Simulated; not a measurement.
# TiCs2Cl6, PBE with on-site exact exchange: a self-consistent calculation at fixed positions

Program: an electronic-structure code (development build), plane waves with its own PAW datasets. The cell is strained, with displaced atoms. It was generated, and needn't be a real material. It carries a charge of +1 e.

## Input

Lengths are in Å, energies in eV and positions fractional. Keys for the starting density, mixing and convergence are left out.

```yaml
crystal:
  lattice:
    - [0.044584, 5.076351, 5.179957]
    - [5.202775, 0.009858, 5.214683]
    - [5.133983, 5.042284, 0.07865]
  atoms:
    - { symbol: Ti, position: [0.017074, 0.992173, 0.010341] }
    - { symbol: Cs, position: [0.2014, 0.262563, 0.246235] }
    - { symbol: Cs, position: [0.694385, 0.76594, 0.74678] }
    - { symbol: Cl, position: [0.776727, 0.189793, 0.279629] }
    - { symbol: Cl, position: [0.247032, 0.775336, 0.200986] }
    - { symbol: Cl, position: [0.204494, 0.74949, 0.811319] }
    - { symbol: Cl, position: [0.770947, 0.267585, 0.758285] }
    - { symbol: Cl, position: [0.256258, 0.246166, 0.751252] }
    - { symbol: Cl, position: [0.761011, 0.744028, 0.254243] }
kpoints:
  mp_grid: { grid: [3, 3, 3], shift: [0.5, 0.5, 0.5] }
magnetization:
  spin_polarized: true
scf:
  occupations: { method: fermi_dirac }
hamiltonian:
  pseudopotentials: { kind: paw }
  xc: pbe
  hubbard:
    projectors: all-electron-ortho-atomic
    sites: [{ species: Ti, l: d, exx: { coeff: 0.25 } }]
total_charge: 1
basis:
  ecutwfc: 420
```

## Result

- Free energy: -20332.8508 eV per cell, -2259.2056 eV per atom (its zero depends on the PAW datasets)
- Energy extrapolated to zero smearing: -20332.7172 eV per cell
- Valence electrons: 71
- k-points at the start of the run: 14
- Spin: collinear, with every site's spin moment under 0.01 μB

Electrons near each atom are the smooth valence density's integral over a sphere (radii in Å: Ti 1.40, Cs 1.40, Cl 1.28). The spheres may overlap, only waves up to 11 Å⁻¹ are summed, and the values aren't ionic charges.

| Atom | Electrons |
|---|---|
| Ti 1 | 10.82 |
| Cs 2 | 6.68 |
| Cs 3 | 6.69 |
| Cl 4 | 6.16 |
| Cl 5 | 6.27 |
| Cl 6 | 6.19 |
| Cl 7 | 6.10 |
| Cl 8 | 6.11 |
| Cl 9 | 6.09 |

Eigenvalues of the Hubbard occupation matrices (spin up; spin down):

- Ti 1 3d: 0.14 0.15 0.16 0.30 0.35; 0.14 0.15 0.16 0.30 0.35

Long-wave Fourier components of the smooth valence density, as the integral over the cell of the density times exp(-iG·r), in electrons:

| h k l | d, Å | Re | Im |
|---|---|---|---|
| 1 1 1 | 5.961 | 13.7 | -1.39 |
| 0 1 0 | 5.946 | 12.5 | 0.81 |
| 1 0 0 | 5.894 | 13.3 | -1.02 |
| 0 0 1 | 5.841 | 13.0 | -0.68 |
| 1 1 0 | 5.157 | 8.44 | -2.47 |
| 0 1 1 | 5.145 | 9.11 | 1.74 |
| 1 0 1 | 5.054 | 9.32 | -9.68 |
| 1 2 1 | 3.683 | 7.50 | -2.10 |
| 2 1 1 | 3.625 | 6.35 | 4.72 |
| 1 -1 0 | 3.614 | 7.56 | 1.65 |
| 1 0 -1 | 3.603 | 7.82 | -1.92 |
| 1 1 2 | 3.597 | 8.30 | 2.44 |
| 0 1 -1 | 3.594 | 6.87 | 5.78 |
| 2 2 1 | 3.128 | 8.95 | -1.84 |

This state isn't known to be the ground state.
